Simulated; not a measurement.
# CaMg2As2, r2SCAN: a self-consistent calculation at fixed positions

Program: an electronic-structure code (development build), plane waves with its own PAW datasets. The cell is strained, with displaced atoms. It was generated, and needn't be a real material.

## Input

Lengths are in Å, energies in eV and positions fractional. Keys for the starting density, mixing and convergence are left out.

```yaml
crystal:
  lattice:
    - [2.155755, 3.715658, 0.031566]
    - [-2.199494, 3.740911, 0.013097]
    - [0.030342, 0.042363, 6.957682]
  atoms:
    - { symbol: Ca, position: [0.974548, 0.003443, 0.999672] }
    - { symbol: Mg, position: [0.330316, 0.355084, 0.639841] }
    - { symbol: Mg, position: [0.652524, 0.671398, 0.373681] }
    - { symbol: As, position: [0.330872, 0.335322, 0.242138] }
    - { symbol: As, position: [0.673606, 0.657065, 0.743975] }
kpoints:
  mp_grid: { grid: [5, 5, 3], shift: [0.5, 0.5, 0.5] }
magnetization:
  spin_polarized: false
scf:
  occupations: { method: fermi_dirac }
  lower_state_search: "off"
hamiltonian:
  pseudopotentials: { kind: paw }
  xc: r2scan
basis:
  ecutwfc: 500
```

## Result

- Free energy: -15409.1933 eV per cell, -3081.8387 eV per atom (its zero depends on the PAW datasets)
- Energy extrapolated to zero smearing: -15409.1932 eV per cell
- Valence electrons: 60
- k-points at the start of the run: 38
- Spin: not polarised

Electrons near each atom are the smooth valence density's integral over a sphere (radii in Å: Ca 1.40, Mg 1.40, As 1.40). The spheres may overlap, only waves up to 11 Å⁻¹ are summed, and the values aren't ionic charges.

| Atom | Electrons |
|---|---|
| Ca 1 | 8.41 |
| Mg 2 | 9.05 |
| Mg 3 | 9.04 |
| As 4 | 14.29 |
| As 5 | 14.34 |

Long-wave Fourier components of the smooth valence density, as the integral over the cell of the density times exp(-iG·r), in electrons:

| h k l | d, Å | Re | Im |
|---|---|---|---|
| 0 0 1 | 6.957 | -3.41 | 0.52 |
| 0 1 0 | 3.780 | -14.2 | 0.26 |
| 1 0 0 | 3.741 | -12.7 | 0.78 |
| 1 1 0 | 3.728 | -11.4 | 0.97 |
| 0 0 2 | 3.479 | -17.5 | -1.80 |
| 0 1 -1 | 3.323 | 20.6 | -0.34 |
| 0 1 1 | 3.319 | 2.11 | -3.20 |
| 1 0 1 | 3.314 | 1.35 | 0.57 |
| 1 1 1 | 3.303 | 19.0 | 2.26 |
| 1 0 -1 | 3.277 | 20.8 | -0.54 |
| 1 1 -1 | 3.269 | 1.21 | 1.65 |
| 1 0 2 | 2.565 | 2.71 | 1.73 |
| 0 1 -2 | 2.561 | 26.2 | -0.74 |
| 1 1 2 | 2.559 | 26.1 | 0.15 |

This state isn't known to be the ground state.
